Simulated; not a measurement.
# F, RPBE: a self-consistent calculation at fixed positions

Program: an electronic-structure code (development build), plane waves with its own PAW datasets. The system is an isolated atom, molecule or cluster in a periodic box.

## Input

Lengths are in Å, energies in eV and positions fractional. Keys for the starting density, mixing and convergence are left out.

```yaml
crystal:
  lattice:
    - [10.5162, 0.0, 0.0]
    - [0.0, 11.226821, 0.0]
    - [0.0, 0.0, 10.30653]
  atoms:
    - { symbol: F, position: [0.15816, 0.590166, 0.120965] }
kpoints:
  mp_grid: { grid: [1, 1, 1], shift: [0.0, 0.0, 0.0] }
magnetization:
  spin_polarized: false
scf:
  occupations: { method: fermi_dirac }
  lower_state_search: "off"
hamiltonian:
  pseudopotentials: { kind: paw }
  xc: rpbe
basis:
  ecutwfc: 420
```

## Result

- Free energy: -806.3416 eV per cell, -806.3416 eV per atom (its zero depends on the PAW datasets)
- Energy extrapolated to zero smearing: -806.2064 eV per cell
- Valence electrons: 7
- k-points at the start of the run: 1
- Spin: not polarised

Electrons near each atom are the smooth valence density's integral over a sphere (radii in Å: F 0.96). The spheres may overlap, only waves up to 11 Å⁻¹ are summed, and the values aren't ionic charges.

| Atom | Electrons |
|---|---|
| F 1 | 6.24 |

Long-wave Fourier components of the smooth valence density, as its integral over the cell times exp(-iG·r), in electrons:

| h k l | d, Å | Re | Im |
|---|---|---|---|
| 0 1 0 | 11.227 | -5.78 | 3.67 |
| 1 0 0 | 10.516 | 3.72 | -5.72 |
| 0 0 1 | 10.306 | 4.94 | -4.70 |
| 1 1 0 | 7.675 | -0.07 | 6.68 |
| 1 -1 0 | 7.675 | -6.08 | 2.77 |
| 0 1 1 | 7.592 | -1.61 | 6.47 |
| 0 1 -1 | 7.592 | -6.55 | -1.28 |
| 1 0 1 | 7.361 | -1.21 | -6.54 |
| 1 0 -1 | 7.361 | 6.47 | -1.54 |
| 1 1 1 | 6.156 | 4.44 | 4.77 |
| 1 1 -1 | 6.156 | -4.53 | 4.67 |
| 1 -1 1 | 6.156 | -2.44 | 6.04 |
| 1 -1 -1 | 6.156 | -6.15 | -2.13 |
| 0 2 0 | 5.613 | 2.72 | -5.81 |

This state isn't known to be the ground state.
